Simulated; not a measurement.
# YBaNi2O5, PBE: a self-consistent calculation at fixed positions

Program: an electronic-structure code (development build), plane waves with its own PAW datasets. The cell is a known structure type with other elements put in, then strained and with its atoms displaced. It was generated, and needn't be a real material.

## Input

Lengths are in Å, energies in eV and positions fractional. Keys for the starting density, mixing and convergence are left out.

```yaml
crystal:
  lattice:
    - [3.952515, 0.024566, 0.024558]
    - [0.024475, 3.855539, -0.073206]
    - [0.047271, -0.14144, 7.367011]
  atoms:
    - { symbol: "Y", position: [0.001995, 0.069287, 0.48686] }
    - { symbol: Ba, position: [0.013755, 0.005778, 0.965632] }
    - { symbol: Ni, position: [0.483404, 0.451188, 0.25273] }
    - { symbol: Ni, position: [0.523589, 0.459361, 0.721447] }
    - { symbol: O, position: [0.496439, 0.507068, 0.995354] }
    - { symbol: O, position: [0.524537, 0.975456, 0.321256] }
    - { symbol: O, position: [0.53633, 0.985427, 0.69571] }
    - { symbol: O, position: [0.019877, 0.446153, 0.283927] }
    - { symbol: O, position: [0.955869, 0.461082, 0.717395] }
kpoints:
  mp_grid: { grid: [5, 5, 3], shift: [0.0, 0.5, 0.0] }
magnetization:
  spin_polarized: false
scf:
  occupations: { method: fermi_dirac, width: 0.0174 }
  lower_state_search: "off"
hamiltonian:
  pseudopotentials: { kind: paw }
  xc: pbe
total_charge: 2
basis:
  ecutwfc: 420
```

## Result

- Free energy: -24340.2446 eV per cell, -2704.4716 eV per atom (its zero depends on the PAW datasets)
- Energy extrapolated to zero smearing: -24340.2391 eV per cell
- Valence electrons: 85
- k-points at the start of the run: 38
- Spin: not polarised

Electrons near each atom are the smooth valence density's integral over a sphere (radii in Å: Y 1.40, Ba 1.40, Ni 1.38, O 0.95). The spheres may overlap, only waves up to 11 Å⁻¹ are summed, and the values aren't ionic charges.

| Atom | Electrons |
|---|---|
| Y 1 | 8.92 |
| Ba 2 | 7.34 |
| Ni 3 | 17.89 |
| Ni 4 | 18.30 |
| O 5 | 5.47 |
| O 6 | 5.54 |
| O 7 | 5.57 |
| O 8 | 5.60 |
| O 9 | 5.66 |

Long-wave Fourier components of the smooth valence density, as its integral over the cell times exp(-iG·r), in electrons:

| h k l | d, Å | Re | Im |
|---|---|---|---|
| 0 0 1 | 7.362 | -5.69 | 1.10 |
| 1 0 0 | 3.952 | -22.5 | 2.72 |
| 0 1 0 | 3.853 | -21.8 | -12.7 |
| 0 0 2 | 3.681 | -28.5 | -0.43 |
| 1 0 1 | 3.501 | -7.94 | -1.27 |
| 0 1 -1 | 3.469 | -4.02 | 3.00 |
| 1 0 -1 | 3.463 | 3.57 | -1.91 |
| 0 1 1 | 3.361 | -6.17 | 3.82 |
| 1 1 0 | 2.777 | 19.8 | 1.55 |
| 1 -1 0 | 2.741 | 19.7 | -1.21 |
| 0 1 -2 | 2.714 | 28.5 | 0.37 |
| 1 0 2 | 2.711 | 27.3 | 2.65 |
| 1 0 -2 | 2.676 | 23.8 | -7.56 |
| 1 1 -1 | 2.614 | 0.45 | 0.22 |

This state isn't known to be the ground state.
